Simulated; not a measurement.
# Co4Sb4S4, PBE: a self-consistent calculation at fixed positions

Program: an electronic-structure code (development build), plane waves with its own PAW datasets. The cell is strained, with displaced atoms. It was generated, and needn't be a real material.

## Input

Lengths are in Å, energies in eV and positions fractional. Keys for the starting density, mixing and convergence are left out.

```yaml
crystal:
  lattice:
    - [4.965155, 0.023125, -0.046]
    - [-0.006288, 5.85069, 3.615843]
    - [-0.061829, -5.821032, 3.567739]
  atoms:
    - { symbol: Co, position: [0.243217, 0.982235, 0.993833], spin: 3.0 }
    - { symbol: Co, position: [0.272763, 0.431315, 0.474612], spin: 3.0 }
    - { symbol: Co, position: [0.732435, 0.492879, 0.999121], spin: 3.0 }
    - { symbol: Co, position: [0.698186, 0.988821, 0.489341], spin: 3.0 }
    - { symbol: Sb, position: [0.045379, 0.669671, 0.305905] }
    - { symbol: Sb, position: [0.011687, 0.218862, 0.802751] }
    - { symbol: Sb, position: [0.940551, 0.188607, 0.322357] }
    - { symbol: Sb, position: [0.965608, 0.699455, 0.834787] }
    - { symbol: S, position: [0.460088, 0.803429, 0.181883] }
    - { symbol: S, position: [0.472536, 0.340656, 0.684365] }
    - { symbol: S, position: [0.573083, 0.293043, 0.184483] }
    - { symbol: S, position: [0.543907, 0.801348, 0.691951] }
kpoints:
  mp_grid: { grid: [4, 3, 3], shift: [0.0, 0.0, 0.5] }
magnetization:
  spin_polarized: true
scf:
  occupations: { method: fermi_dirac }
hamiltonian:
  pseudopotentials: { kind: paw }
  xc: pbe
basis:
  ecutwfc: 420
```

## Result

- Free energy: -50052.0060 eV per cell, -4171.0005 eV per atom (its zero depends on the PAW datasets)
- Energy extrapolated to zero smearing: -50051.9375 eV per cell
- Valence electrons: 152
- k-points at the start of the run: 19
- Spin: collinear, with every site's spin moment under 0.01 μB

Electrons near each atom are the smooth valence density's integral over a sphere (radii in Å: Co 1.39, Sb 1.40, S 1.32). The spheres may overlap, only waves up to 11 Å⁻¹ are summed, and the values aren't ionic charges.

| Atom | Electrons |
|---|---|
| Co 1 | 17.03 |
| Co 2 | 17.32 |
| Co 3 | 17.36 |
| Co 4 | 17.01 |
| Sb 5 | 13.17 |
| Sb 6 | 13.25 |
| Sb 7 | 13.51 |
| Sb 8 | 13.31 |
| S 9 | 5.44 |
| S 10 | 5.58 |
| S 11 | 5.50 |
| S 12 | 5.33 |

Long-wave Fourier components of the smooth valence density, as its integral over the cell times exp(-iG·r), in electrons:

| h k l | d, Å | Re | Im |
|---|---|---|---|
| 0 1 0 | 6.140 | -2.31 | -5.05 |
| 0 0 1 | 6.094 | 1.15 | -3.10 |
| 0 1 -1 | 5.835 | -1.73 | 8.88 |
| 1 0 0 | 4.964 | 21.5 | 3.27 |
| 1 0 -1 | 3.889 | 7.45 | 0.08 |
| 1 -1 0 | 3.881 | -1.97 | 0.58 |
| 1 1 0 | 3.840 | -2.75 | -0.69 |
| 1 0 1 | 3.810 | 5.24 | 1.55 |
| 1 1 -1 | 3.799 | 2.59 | -44.4 |
| 1 -1 1 | 3.764 | 0.73 | -45.4 |
| 0 1 1 | 3.591 | -2.34 | 9.38 |
| 0 2 -1 | 3.433 | 6.75 | -1.77 |
| 0 1 -2 | 3.409 | 2.14 | 0.63 |
| 0 2 0 | 3.070 | 11.7 | -0.12 |

This state isn't known to be the ground state.
